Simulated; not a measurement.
# Ni2S2Tl, LDA +U: a self-consistent calculation at fixed positions

Program: an electronic-structure code (development build), plane waves with its own PAW datasets. The cell matches entry 1538745 of the Crystallography Open Database, at 0.974 times its volume per atom.

## Input

Lengths are in Å, energies in eV and positions fractional. Keys for the starting density, mixing and convergence are left out.

```yaml
crystal:
  lattice:
    - [-1.87964926, 1.87964926, 6.32993698]
    - [1.87964926, -1.87964926, 6.32993698]
    - [1.87964926, 1.87964926, -6.32993698]
  atoms:
    - { symbol: Ni, position: [0.75, 0.25, 0.5], spin: 2, spin_axis: [0.84523, 0.34386, -0.40908] }
    - { symbol: Ni, position: [0.25, 0.75, 0.5], spin: 2, spin_axis: [0.96909, 0.01019, 0.24651] }
    - { symbol: S, position: [0.36, 0.36, 0.0] }
    - { symbol: S, position: [0.64, 0.64, 0.0] }
    - { symbol: Tl, position: [0.0, 0.0, 0.0] }
kpoints:
  mp_grid: { grid: [5, 5, 7], shift: [0.5, 0.5, 0.0] }
magnetization:
  noncollinear: true
  spin_orbit: false
scf:
  occupations: { method: fermi_dirac, width: 0.1395 }
hamiltonian:
  pseudopotentials: { kind: paw }
  xc: lda
  hubbard:
    projectors: all-electron-ortho-atomic
    sites: [{ species: Ni, l: d, u_eff: 3.01 }]
basis:
  ecutwfc: 420
```

## Result

- Free energy: -24430.9519 eV per cell, -4886.1904 eV per atom (its zero depends on the PAW datasets)
- Energy extrapolated to zero smearing: -24430.7960 eV per cell
- Valence electrons: 61
- k-points at the start of the run: 175
- Spin: spinor wavefunctions
- Total spin moment of the cell: about (1.2, 0.2, -0.1) μB

Electrons near each atom are the smooth valence density's integral over a sphere (radii in Å: Ni 1.38, S 1.32, Tl 1.40). The spheres may overlap, only waves up to 11 Å⁻¹ are summed, and the values aren't ionic charges. The spin moments are the program's own, under a smooth weight round each atom that overlaps its neighbours', so an atom can show some of a neighbour's spin and they needn't add up to the total.

| Atom | Electrons | Spin moment (x, y, z), μB |
|---|---|---|
| Ni 1 | 17.86 | 0.44, 0.09, -0.04 |
| Ni 2 | 17.86 | 0.44, 0.09, -0.04 |
| S 3 | 5.32 | 0.10, 0.02, -0.01 |
| S 4 | 5.32 | 0.10, 0.02, -0.01 |
| Tl 5 | 11.21 | 0.01, 0.00, 0.00 |

Eigenvalues of the Hubbard occupation matrices (spin and orbital together):

- Ni 1 3d: 0.80 0.81 0.84 0.87 0.91 0.91 0.91 0.94 0.96 0.96
- Ni 2 3d: 0.80 0.81 0.84 0.87 0.91 0.91 0.91 0.94 0.96 0.96

Long-wave Fourier components of the smooth valence density, as its integral over the cell times exp(-iG·r), in electrons:

| h k l | d, Å | Re | Im |
|---|---|---|---|
| 1 1 -1 | 6.330 | -24.4 | 0.00 |
| 0 1 0 | 3.604 | 3.90 | 0.00 |
| 0 1 -1 | 3.604 | 3.90 | 0.00 |
| 1 0 0 | 3.604 | 3.90 | 0.00 |
| 1 0 -1 | 3.604 | 3.90 | 0.00 |
| 2 2 -2 | 3.165 | 30.0 | 0.00 |
| 1 2 -2 | 2.807 | 10.3 | 0.00 |
| 1 2 -1 | 2.807 | 10.3 | 0.00 |
| 2 1 -2 | 2.807 | 10.3 | 0.00 |
| 2 1 -1 | 2.807 | 10.3 | 0.00 |
| 0 0 1 | 2.658 | -15.5 | 0.00 |
| 1 -1 0 | 2.658 | -15.5 | 0.00 |
| 0 2 -1 | 2.451 | 29.2 | 0.00 |
| 1 1 0 | 2.451 | 29.2 | 0.00 |

This state isn't known to be the ground state.
